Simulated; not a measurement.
# VIr3, a composed functional: a self-consistent calculation at fixed positions

Program: an electronic-structure code (development build), plane waves with its own PAW datasets. The cell is a known structure type with other elements put in, at an estimated volume. It was generated, and needn't be a real material.

## Input

Lengths are in Å, energies in eV and positions fractional. Keys for the starting density, mixing and convergence are left out.

```yaml
crystal:
  lattice:
    - [3.794039, 0.0, 0.0]
    - [0.0, 3.794039, 0.0]
    - [0.0, 0.0, 3.794039]
  atoms:
    - { symbol: V, position: [0.0, 0.0, 0.0] }
    - { symbol: Ir, position: [0.0, 0.5, 0.5] }
    - { symbol: Ir, position: [0.5, 0.0, 0.5] }
    - { symbol: Ir, position: [0.5, 0.5, 0.0] }
kpoints:
  mp_grid: { grid: [5, 5, 5], shift: [0.5, 0.5, 0.5] }
magnetization:
  spin_polarized: false
scf:
  occupations: { method: gaussian, width: 0.2677 }
  lower_state_search: "off"
hamiltonian:
  pseudopotentials: { kind: paw }
  xc: { exchange: r2scan, correlation: pbe }
basis:
  ecutwfc: 500
```

## Result

- Free energy: -38758.9564 eV per cell, -9689.7391 eV per atom (its zero depends on the PAW datasets)
- Energy extrapolated to zero smearing: -38758.9197 eV per cell
- Valence electrons: 64
- k-points at the start of the run: 10
- Spin: not polarised

Electrons near each atom are the smooth valence density's integral over a sphere (radii in Å: V 1.40, Ir 1.40). The spheres may overlap, only waves up to 11 Å⁻¹ are summed, and the values aren't ionic charges.

| Atom | Electrons |
|---|---|
| V 1 | 12.51 |
| Ir 2 | 16.33 |
| Ir 3 | 16.33 |
| Ir 4 | 16.33 |

Long-wave Fourier components of the smooth valence density, as its integral over the cell times exp(-iG·r), in electrons:

| h k l | d, Å | Re | Im |
|---|---|---|---|
| 0 0 1 | 3.794 | -2.41 | 0.00 |
| 0 1 0 | 3.794 | -2.41 | 0.00 |
| 1 0 0 | 3.794 | -2.41 | 0.00 |
| 0 1 1 | 2.683 | -1.25 | 0.00 |
| 0 1 -1 | 2.683 | -1.25 | 0.00 |
| 1 0 1 | 2.683 | -1.25 | 0.00 |
| 1 0 -1 | 2.683 | -1.25 | 0.00 |
| 1 1 0 | 2.683 | -1.25 | 0.00 |
| 1 -1 0 | 2.683 | -1.25 | 0.00 |
| 1 1 1 | 2.191 | 26.1 | 0.00 |
| 1 1 -1 | 2.191 | 26.1 | 0.00 |
| 1 -1 1 | 2.191 | 26.1 | 0.00 |
| 1 -1 -1 | 2.191 | 26.1 | 0.00 |
| 0 0 2 | 1.897 | 20.6 | 0.00 |

This state isn't known to be the ground state.
